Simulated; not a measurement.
# Se2LaCu, a composed functional: a self-consistent calculation at fixed positions

Program: an electronic-structure code (development build), plane waves with its own PAW datasets. The cell is a known structure type with other elements put in, at an estimated volume. It was generated, and needn't be a real material.

## Input

Lengths are in Å, energies in eV and positions fractional. Keys for the starting density, mixing and convergence are left out.

```yaml
crystal:
  lattice:
    - [3.945865, 0.0, 0.0]
    - [-1.972932, 3.417222, 0.0]
    - [-1.972932, 1.139074, 6.954648]
  atoms:
    - { symbol: Se, position: [0.0, 0.0, 0.0] }
    - { symbol: Se, position: [0.13, 0.87, 0.39] }
    - { symbol: La, position: [0.74, 0.26, 0.22] }
    - { symbol: Cu, position: [0.26, 0.74, 0.78], spin: 1.0 }
kpoints:
  mp_grid: { grid: [3, 3, 2], shift: [0, 0, 0] }
magnetization:
  spin_polarized: true
scf:
  occupations: { method: gaussian, width: 0.1184 }
hamiltonian:
  pseudopotentials: { kind: paw }
  xc: { exchange: pbesol, correlation: pbesol, exx: { coeff: 0.247 } }
basis:
  ecutwfc: 420
```

## Result

The hybrid ran on the mesh above. Its free energy and density were then corrected to a 5×5×3 mesh, by adding the change that a PBEsol run showed between the two meshes.

- Free energy: -23665.6107 eV per cell, -5916.4027 eV per atom (its zero depends on the PAW datasets)
- Valence electrons: 62
- k-points at the start of the run: 8
- Spin: collinear, with every site's spin moment under 0.01 μB

Electrons near each atom are the smooth valence density's integral over a sphere (radii in Å: Se 1.40, La 1.40, Cu 1.40). The spheres may overlap, only waves up to 11 Å⁻¹ are summed, and the values aren't ionic charges.

| Atom | Electrons |
|---|---|
| Se 1 | 15.32 |
| Se 2 | 15.54 |
| La 3 | 8.69 |
| Cu 4 | 18.09 |

Long-wave Fourier components of the smooth valence density, as the integral over the cell of the density times exp(-iG·r), in electrons:

| h k l | d, Å | Re | Im |
|---|---|---|---|
| 0 0 1 | 6.955 | 8.38 | -0.43 |
| 0 0 2 | 3.477 | -4.99 | 15.6 |
| 0 1 0 | 3.372 | 18.6 | 19.0 |
| 1 0 0 | 3.372 | 18.6 | -19.0 |
| 1 -1 -1 | 3.372 | 18.6 | 19.0 |
| 0 1 1 | 3.247 | -8.73 | -10.2 |
| 1 0 -1 | 3.247 | -8.73 | 10.2 |
| 1 -1 0 | 3.247 | -8.73 | -10.2 |
| 0 1 -1 | 2.858 | 17.6 | 1.38 |
| 1 0 1 | 2.858 | 17.6 | -1.38 |
| 1 -1 -2 | 2.858 | 17.6 | 1.38 |
| 0 1 2 | 2.644 | -1.28 | -1.98 |
| 1 0 -2 | 2.644 | -1.28 | 1.98 |
| 1 -1 1 | 2.644 | -1.28 | -1.97 |

This state isn't known to be the ground state.
